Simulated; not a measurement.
# Tl3AsS3, PBE: a self-consistent calculation at fixed positions

Program: an electronic-structure code (development build), plane waves with its own PAW datasets. The cell matches entry 9011432 of the Crystallography Open Database, at 0.975 times its volume per atom.

## Input

Lengths are in Å, energies in eV and positions fractional. Keys for the starting density, mixing and convergence are left out.

```yaml
crystal:
  lattice:
    - [5.945797, 0.0, 0.0]
    - [-1.62591, 5.719167, 0.0]
    - [-1.62591, -2.152571, 5.298617]
  atoms:
    - { symbol: Tl, position: [0.9957, 0.9957, 0.6088] }
    - { symbol: Tl, position: [0.6088, 0.9957, 0.9957] }
    - { symbol: Tl, position: [0.9957, 0.6088, 0.9957] }
    - { symbol: As, position: [0.4458, 0.4458, 0.4458] }
    - { symbol: S, position: [0.431, 0.431, 0.067] }
    - { symbol: S, position: [0.067, 0.431, 0.431] }
    - { symbol: S, position: [0.431, 0.067, 0.431] }
kpoints:
  mp_grid: { grid: [4, 4, 4], shift: [0.5, 0.5, 0.5] }
magnetization:
  spin_polarized: false
scf:
  occupations: { method: gaussian, width: 0.0851 }
  lower_state_search: "off"
hamiltonian:
  pseudopotentials: { kind: paw }
  xc: pbe
basis:
  ecutwfc: 420
```

## Result

- Free energy: -41896.7590 eV per cell, -5985.2513 eV per atom (its zero depends on the PAW datasets)
- Energy extrapolated to zero smearing: -41896.7590 eV per cell
- Valence electrons: 72
- k-points at the start of the run: 10
- Spin: not polarised

Electrons near each atom are the smooth valence density's integral over a sphere (radii in Å: Tl 1.40, As 1.40, S 1.32). The spheres may overlap, only waves up to 11 Å⁻¹ are summed, and the values aren't ionic charges.

| Atom | Electrons |
|---|---|
| Tl 1 | 11.18 |
| Tl 2 | 11.18 |
| Tl 3 | 11.18 |
| As 4 | 14.35 |
| S 5 | 5.34 |
| S 6 | 5.34 |
| S 7 | 5.34 |

Long-wave Fourier components of the smooth valence density, as its integral over the cell times exp(-iG·r), in electrons:

| h k l | d, Å | Re | Im |
|---|---|---|---|
| 1 0 0 | 5.299 | -3.73 | -3.00 |
| 0 0 1 | 5.299 | -3.73 | -3.00 |
| 0 1 0 | 5.299 | -3.73 | -3.00 |
| 1 0 -1 | 4.745 | 6.01 | 0.00 |
| 1 -1 0 | 4.745 | 6.01 | 0.00 |
| 0 1 -1 | 4.745 | 6.01 | 0.00 |
| 1 1 -1 | 3.535 | -21.7 | 1.61 |
| 1 -1 -1 | 3.535 | -21.7 | -1.61 |
| 1 -1 1 | 3.535 | -21.7 | 1.61 |
| 1 0 1 | 3.194 | -0.32 | 18.0 |
| 1 1 0 | 3.194 | -0.32 | 18.0 |
| 0 1 1 | 3.194 | -0.32 | 18.0 |
| 2 -1 0 | 2.834 | -8.44 | -10.1 |
| 0 1 -2 | 2.834 | -8.44 | 10.1 |

This state isn't known to be the ground state.
